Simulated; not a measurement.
# SnOYb3, PBE: a self-consistent calculation at fixed positions

Program: an electronic-structure code (development build), plane waves with its own PAW datasets. The cell matches entry 1535981 of the Crystallography Open Database, at 1.014 times its volume per atom.

## Input

Lengths are in Å, energies in eV and positions fractional. Keys for the starting density, mixing and convergence are left out.

```yaml
crystal:
  lattice:
    - [4.859893, 0.0, 0.0]
    - [0.0, 4.859893, 0.0]
    - [0.0, 0.0, 4.859893]
  atoms:
    - { symbol: Sn, position: [0.0, 0.0, 0.0] }
    - { symbol: O, position: [0.5, 0.5, 0.5] }
    - { symbol: Yb, position: [0.0, 0.5, 0.5] }
    - { symbol: Yb, position: [0.5, 0.0, 0.5] }
    - { symbol: Yb, position: [0.5, 0.5, 0.0] }
kpoints:
  mp_grid: { grid: [4, 4, 4], shift: [0.5, 0.5, 0.5] }
magnetization:
  spin_polarized: false
scf:
  occupations: { method: fermi_dirac }
  lower_state_search: "off"
hamiltonian:
  pseudopotentials: { kind: paw }
  xc: pbe
basis:
  ecutwfc: 420
```

## Result

- Free energy: -47982.0116 eV per cell, -9596.4023 eV per atom (its zero depends on the PAW datasets)
- Energy extrapolated to zero smearing: -47981.9462 eV per cell
- Valence electrons: 92
- k-points at the start of the run: 4
- Spin: not polarised

Electrons near each atom are the smooth valence density's integral over a sphere (radii in Å: Sn 1.40, O 0.95, Yb 1.40). The spheres may overlap, only waves up to 11 Å⁻¹ are summed, and the values aren't ionic charges.

| Atom | Electrons |
|---|---|
| Sn 1 | 12.29 |
| O 2 | 5.66 |
| Yb 3 | 22.10 |
| Yb 4 | 22.10 |
| Yb 5 | 22.10 |

Long-wave Fourier components of the smooth valence density, as its integral over the cell times exp(-iG·r), in electrons:

| h k l | d, Å | Re | Im |
|---|---|---|---|
| 0 0 1 | 4.860 | -14.4 | 0.00 |
| 0 1 0 | 4.860 | -14.4 | 0.00 |
| 1 0 0 | 4.860 | -14.4 | 0.00 |
| 0 1 1 | 3.437 | -3.75 | 0.00 |
| 0 1 -1 | 3.437 | -3.75 | 0.00 |
| 1 0 1 | 3.437 | -3.75 | 0.00 |
| 1 0 -1 | 3.437 | -3.75 | 0.00 |
| 1 1 0 | 3.437 | -3.75 | 0.00 |
| 1 -1 0 | 3.437 | -3.75 | 0.00 |
| 1 1 1 | 2.806 | 50.7 | 0.00 |
| 1 1 -1 | 2.806 | 50.7 | 0.00 |
| 1 -1 1 | 2.806 | 50.7 | 0.00 |
| 1 -1 -1 | 2.806 | 50.7 | 0.00 |
| 0 0 2 | 2.430 | 53.3 | 0.00 |

This state isn't known to be the ground state.
